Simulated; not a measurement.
# Fe2O4, PBE: a self-consistent calculation at fixed positions

Program: an electronic-structure code (development build), plane waves with its own PAW datasets. The cell is a known structure type with other elements put in, at an estimated volume. It was generated, and needn't be a real material.

## Input

Lengths are in Å, energies in eV and positions fractional. Keys for the starting density, mixing and convergence are left out.

```yaml
crystal:
  lattice:
    - [4.58706194, 0.0, 0.0]
    - [0.0, 4.58706194, 0.0]
    - [0.0, 0.0, 3.01531286]
  atoms:
    - { symbol: Fe, position: [0.0, 0.0, 0.0], spin: 4.0 }
    - { symbol: Fe, position: [0.5, 0.5, 0.5], spin: -4.0 }
    - { symbol: O, position: [0.304, 0.304, 0.0] }
    - { symbol: O, position: [0.696, 0.696, 0.0] }
    - { symbol: O, position: [0.804, 0.196, 0.5] }
    - { symbol: O, position: [0.196, 0.804, 0.5] }
kpoints:
  mp_grid: { grid: [4, 4, 6], shift: [0.5, 0.5, 0.0] }
magnetization:
  spin_polarized: true
scf:
  occupations: { method: fermi_dirac, width: 0.0358 }
hamiltonian:
  pseudopotentials: { kind: paw }
  xc: pbe
basis:
  ecutwfc: 420
```

## Result

- Free energy: -11227.2745 eV per cell, -1871.2124 eV per atom (its zero depends on the PAW datasets)
- Energy extrapolated to zero smearing: -11227.2646 eV per cell
- Valence electrons: 56
- k-points at the start of the run: 24
- Spin: collinear
- Total spin moment of the cell: about 0.0 μB

Electrons near each atom are the smooth valence density's integral over a sphere (radii in Å: Fe 1.40, O 0.95). The spheres may overlap, only waves up to 11 Å⁻¹ are summed, and the values aren't ionic charges. The spin moments are the program's own, from other spheres that don't overlap.

| Atom | Electrons | Spin moment, μB |
|---|---|---|
| Fe 1 | 16.17 | 2.29 |
| Fe 2 | 16.17 | -2.29 |
| O 3 | 5.57 | -0.06 |
| O 4 | 5.57 | -0.06 |
| O 5 | 5.57 | 0.06 |
| O 6 | 5.57 | 0.06 |

Long-wave Fourier components of the smooth valence density, as its integral over the cell times exp(-iG·r), in electrons:

| h k l | d, Å | Re | Im |
|---|---|---|---|
| 1 1 0 | 3.244 | 25.2 | 0.00 |
| 1 -1 0 | 3.244 | 25.2 | 0.00 |
| 0 1 1 | 2.520 | 14.9 | 0.00 |
| 0 1 -1 | 2.520 | 14.9 | 0.00 |
| 1 0 1 | 2.520 | 14.9 | 0.00 |
| 1 0 -1 | 2.520 | 14.9 | 0.00 |
| 0 2 0 | 2.293 | 7.94 | 0.00 |
| 2 0 0 | 2.293 | 7.94 | 0.00 |
| 1 1 1 | 2.208 | -12.0 | 0.00 |
| 1 1 -1 | 2.208 | -12.0 | 0.00 |
| 1 -1 1 | 2.208 | 12.0 | 0.00 |
| 1 -1 -1 | 2.208 | 12.0 | 0.00 |
| 1 2 0 | 2.051 | 7.32 | 0.00 |
| 1 -2 0 | 2.051 | -7.32 | 0.00 |

This state isn't known to be the ground state.
